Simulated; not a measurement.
# B2Se2Te4Ga, PBE: a self-consistent calculation at fixed positions

Program: an electronic-structure code (development build), plane waves with its own PAW datasets. The cell is a crystal's, with a point defect. It was generated, and needn't be a real material.

## Input

Lengths are in Å, energies in eV and positions fractional. Keys for the starting density, mixing and convergence are left out.

```yaml
crystal:
  lattice:
    - [3.912167, -0.0099, 0.029798]
    - [1.985151, -12.026435, -0.115879]
    - [-0.029812, -0.044561, -4.271693]
  atoms:
    - { symbol: B, position: [0.211014, 0.626371, 0.738652] }
    - { symbol: B, position: [0.814049, 0.336227, 0.21277] }
    - { symbol: Se, position: [0.29469, 0.395197, 0.762355] }
    - { symbol: Se, position: [0.75956, 0.590715, 0.215992] }
    - { symbol: Te, position: [0.921678, 0.139464, 0.748948] }
    - { symbol: Te, position: [0.051821, 0.841448, 0.278003] }
    - { symbol: Te, position: [0.558017, 0.854661, 0.72791] }
    - { symbol: Te, position: [0.441523, 0.130064, 0.2261] }
    - { symbol: Ga, position: [0.78327, 0.471601, 0.582739] }
kpoints:
  mp_grid: { grid: [5, 2, 4], shift: [0.0, 0.5, 0.0] }
magnetization:
  spin_polarized: false
scf:
  occupations: { method: fermi_dirac }
  lower_state_search: "off"
hamiltonian:
  pseudopotentials: { kind: paw }
  xc: pbe
basis:
  ecutwfc: 420
```

## Result

- Free energy: -42943.5713 eV per cell, -4771.5079 eV per atom (its zero depends on the PAW datasets)
- Energy extrapolated to zero smearing: -42943.5047 eV per cell
- Valence electrons: 115
- k-points at the start of the run: 20
- Spin: not polarised

Electrons near each atom are the smooth valence density's integral over a sphere (radii in Å: B 1.15, Se 1.40, Te 1.40, Ga 1.40). The spheres may overlap, only waves up to 11 Å⁻¹ are summed, and the values aren't ionic charges.

| Atom | Electrons |
|---|---|
| B 1 | 2.02 |
| B 2 | 2.08 |
| Se 3 | 15.15 |
| Se 4 | 15.11 |
| Te 5 | 14.10 |
| Te 6 | 14.09 |
| Te 7 | 14.11 |
| Te 8 | 14.10 |
| Ga 9 | 12.73 |

Long-wave Fourier components of the smooth valence density, as its integral over the cell times exp(-iG·r), in electrons:

| h k l | d, Å | Re | Im |
|---|---|---|---|
| 0 1 0 | 12.019 | -3.18 | -1.71 |
| 0 2 0 | 6.010 | 6.88 | 3.19 |
| 0 0 1 | 4.271 | -7.16 | 5.63 |
| 0 1 1 | 4.051 | 18.4 | -6.64 |
| 0 3 0 | 4.006 | -39.7 | -9.89 |
| 0 1 -1 | 3.997 | -8.84 | 2.33 |
| 1 1 0 | 3.864 | -10.8 | -6.76 |
| 1 0 0 | 3.858 | 0.04 | 11.9 |
| 1 2 0 | 3.522 | 14.8 | 7.49 |
| 0 2 1 | 3.517 | -27.4 | -4.92 |
| 1 -1 0 | 3.508 | 6.60 | -11.4 |
| 0 2 -1 | 3.447 | 15.7 | -12.1 |
| 1 3 0 | 3.042 | -19.2 | -9.34 |
| 1 -2 0 | 3.027 | -16.6 | 12.0 |

This state isn't known to be the ground state.
